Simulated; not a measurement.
# Cd4Gd2, r2SCAN +U: a self-consistent calculation at fixed positions

Program: an electronic-structure code (development build), plane waves with its own PAW datasets. The cell is a known structure type with other elements put in, at an estimated volume. It was generated, and needn't be a real material.

## Input

Lengths are in Å, energies in eV and positions fractional. Keys for the starting density, mixing and convergence are left out.

```yaml
crystal:
  lattice:
    - [4.1951444, 0.0, 0.0]
    - [0.0, 4.1951444, 0.0]
    - [0.0, 0.0, 8.68353832]
  atoms:
    - { symbol: Cd, position: [0.0, 0.0, 0.0] }
    - { symbol: Cd, position: [0.5, 0.5, 0.0] }
    - { symbol: Cd, position: [0.5, 0.0, 0.63] }
    - { symbol: Cd, position: [0.0, 0.5, 0.37] }
    - { symbol: Gd, position: [0.5, 0.0, 0.28] }
    - { symbol: Gd, position: [0.0, 0.5, 0.72] }
kpoints:
  mp_grid: { grid: [4, 4, 2], shift: [0.5, 0.5, 0.5] }
magnetization:
  spin_polarized: true
scf:
  occupations: { method: methfessel_paxton, width: 0.0973 }
hamiltonian:
  pseudopotentials: { kind: paw }
  xc: r2scan
  hubbard: { projectors: atomic, sites: [{ species: Gd, l: f, u_eff: 3.34 }] }
basis:
  ecutwfc: 500
```

## Result

- Free energy: -51764.7864 eV per cell, -8627.4644 eV per atom (its zero depends on the PAW datasets)
- Energy extrapolated to zero smearing: -51764.7880 eV per cell
- Valence electrons: 116
- k-points at the start of the run: 16 (the crystal's symmetry wasn't imposed)
- Spin: collinear
- Total spin moment of the cell: about 0.0 μB

Electrons near each atom are the smooth valence density's integral over a sphere (radii in Å: Cd 1.40, Gd 1.40). The spheres may overlap, only waves up to 11 Å⁻¹ are summed, and the values aren't ionic charges. The spin moments are the program's own, from other spheres that don't overlap.

| Atom | Electrons | Spin moment, μB |
|---|---|---|
| Cd 1 | 18.82 | 0.00 |
| Cd 2 | 18.82 | 0.00 |
| Cd 3 | 18.84 | 0.05 |
| Cd 4 | 18.84 | -0.05 |
| Gd 5 | 15.70 | -7.35 |
| Gd 6 | 15.70 | 7.35 |

Long-wave Fourier components of the smooth valence density, as its integral over the cell times exp(-iG·r), in electrons:

| h k l | d, Å | Re | Im |
|---|---|---|---|
| 0 0 1 | 8.684 | 5.70 | 0.00 |
| 0 0 2 | 4.342 | 5.73 | 0.00 |
| 0 1 1 | 3.777 | 0.00 | -1.65 |
| 0 1 -1 | 3.777 | 0.00 | 1.65 |
| 1 0 1 | 3.777 | 0.00 | 1.65 |
| 1 0 -1 | 3.777 | 0.00 | -1.65 |
| 0 1 2 | 3.017 | 0.00 | -19.3 |
| 0 1 -2 | 3.017 | 0.00 | 19.3 |
| 1 0 2 | 3.017 | 0.00 | 19.3 |
| 1 0 -2 | 3.017 | 0.00 | -19.3 |
| 1 1 0 | 2.966 | -20.3 | 0.00 |
| 1 -1 0 | 2.966 | -20.3 | 0.00 |
| 0 0 3 | 2.894 | 57.1 | 0.00 |
| 1 1 1 | 2.807 | 46.8 | 0.00 |

This state isn't known to be the ground state.
